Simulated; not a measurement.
# S2TlCo2, r2SCAN: a self-consistent calculation at fixed positions

Program: an electronic-structure code (development build), plane waves with its own PAW datasets. The cell is strained, with displaced atoms. It was generated, and needn't be a real material.

## Input

Lengths are in Å, energies in eV and positions fractional. Keys for the starting density, mixing and convergence are left out.

```yaml
crystal:
  lattice:
    - [0.066184, 3.811625, 0.01558]
    - [3.498826, 0.066184, -0.007023]
    - [1.794666, 1.911926, -6.085281]
  atoms:
    - { symbol: S, position: [0.346794, 0.354808, 0.285559] }
    - { symbol: S, position: [0.685388, 0.695288, 0.684799] }
    - { symbol: Tl, position: [0.995581, 0.979188, 0.016829] }
    - { symbol: Co, position: [0.740895, 0.260424, 0.502596], spin: 3.0 }
    - { symbol: Co, position: [0.25013, 0.744839, 0.50809], spin: 3.0 }
kpoints:
  mp_grid: { grid: [5, 5, 3], shift: [0.5, 0.5, 0.0] }
magnetization:
  spin_polarized: true
scf:
  occupations: { method: fermi_dirac }
hamiltonian:
  pseudopotentials: { kind: paw }
  xc: r2scan
basis:
  ecutwfc: 500
```

## Result

- Free energy: -23534.5015 eV per cell, -4706.9003 eV per atom (its zero depends on the PAW datasets)
- Energy extrapolated to zero smearing: -23534.4533 eV per cell
- Valence electrons: 59
- k-points at the start of the run: 38
- Spin: collinear
- Total spin moment of the cell: about 2.1 μB

Electrons near each atom are the smooth valence density's integral over a sphere (radii in Å: S 1.32, Tl 1.40, Co 1.39). The spheres may overlap, only waves up to 11 Å⁻¹ are summed, and the values aren't ionic charges. The spin moments are the program's own, from other spheres that don't overlap.

| Atom | Electrons | Spin moment, μB |
|---|---|---|
| S 1 | 5.60 | 0.07 |
| S 2 | 5.96 | 0.03 |
| Tl 3 | 11.23 | 0.01 |
| Co 4 | 17.49 | 0.77 |
| Co 5 | 17.35 | 1.15 |

Long-wave Fourier components of the smooth valence density, as the integral over the cell of the density times exp(-iG·r), in electrons:

| h k l | d, Å | Re | Im |
|---|---|---|---|
| 0 0 1 | 6.089 | -23.5 | -0.37 |
| 1 0 0 | 3.645 | 4.14 | 0.54 |
| 1 0 1 | 3.627 | 4.83 | -0.61 |
| 0 1 1 | 3.365 | 4.34 | 0.43 |
| 0 1 0 | 3.357 | 3.43 | 1.46 |
| 0 0 2 | 3.045 | 28.0 | -4.00 |
| 1 0 -1 | 2.790 | 11.0 | -0.02 |
| 1 0 2 | 2.766 | 8.77 | -0.72 |
| 0 1 2 | 2.655 | 9.31 | -0.35 |
| 0 1 -1 | 2.644 | 11.2 | 0.44 |
| 1 1 1 | 2.624 | -13.7 | 0.15 |
| 1 -1 0 | 2.531 | -13.5 | -1.38 |
| 1 1 0 | 2.412 | 25.8 | 1.56 |
| 1 1 2 | 2.408 | 27.2 | -1.46 |

This state isn't known to be the ground state.
